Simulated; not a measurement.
# AgZn, a composed functional: a self-consistent calculation at fixed positions

Program: an electronic-structure code (development build), plane waves with its own PAW datasets. The cell is a known structure type with other elements put in, at an estimated volume. It was generated, and needn't be a real material.

## Input

Lengths are in Å, energies in eV and positions fractional. Keys for the starting density, mixing and convergence are left out.

```yaml
crystal:
  lattice:
    - [3.086566, 0.0, 0.0]
    - [0.0, 3.086566, 0.0]
    - [0.0, 0.0, 3.086566]
  atoms:
    - { symbol: Ag, position: [0.0, 0.0, 0.0] }
    - { symbol: Zn, position: [0.5, 0.5, 0.5] }
kpoints:
  mp_grid: { grid: [6, 6, 6], shift: [0.0, 0.0, 0.0] }
magnetization:
  spin_polarized: false
scf:
  occupations: { method: fermi_dirac }
  lower_state_search: "off"
hamiltonian:
  pseudopotentials: { kind: paw }
  xc:
    exchange: { pbe: { weight: 1.0, kappa: 0.789, mu: 0.1946 } }
    correlation: lda
basis:
  ecutwfc: 420
```

## Result

- Free energy: -10964.7471 eV per cell, -5482.3736 eV per atom (its zero depends on the PAW datasets)
- Energy extrapolated to zero smearing: -10964.7318 eV per cell
- Valence electrons: 31
- k-points at the start of the run: 20
- Spin: not polarised

Electrons near each atom are the smooth valence density's integral over a sphere (radii in Å: Ag 1.40, Zn 1.40). The spheres may overlap, only waves up to 11 Å⁻¹ are summed, and the values aren't ionic charges.

| Atom | Electrons |
|---|---|
| Ag 1 | 18.20 |
| Zn 2 | 11.49 |

Long-wave Fourier components of the smooth valence density, as its integral over the cell times exp(-iG·r), in electrons:

| h k l | d, Å | Re | Im |
|---|---|---|---|
| 0 0 1 | 3.087 | 4.32 | 0.00 |
| 0 1 0 | 3.087 | 4.32 | 0.00 |
| 1 0 0 | 3.087 | 4.32 | 0.00 |
| 0 1 1 | 2.183 | 16.2 | 0.00 |
| 0 1 -1 | 2.183 | 16.2 | 0.00 |
| 1 0 1 | 2.183 | 16.2 | 0.00 |
| 1 0 -1 | 2.183 | 16.2 | 0.00 |
| 1 1 0 | 2.183 | 16.2 | 0.00 |
| 1 -1 0 | 2.183 | 16.2 | 0.00 |
| 1 1 1 | 1.782 | 1.24 | 0.00 |
| 1 1 -1 | 1.782 | 1.24 | 0.00 |
| 1 -1 1 | 1.782 | 1.24 | 0.00 |
| 1 -1 -1 | 1.782 | 1.24 | 0.00 |
| 0 0 2 | 1.543 | 10.4 | 0.00 |

This state isn't known to be the ground state.
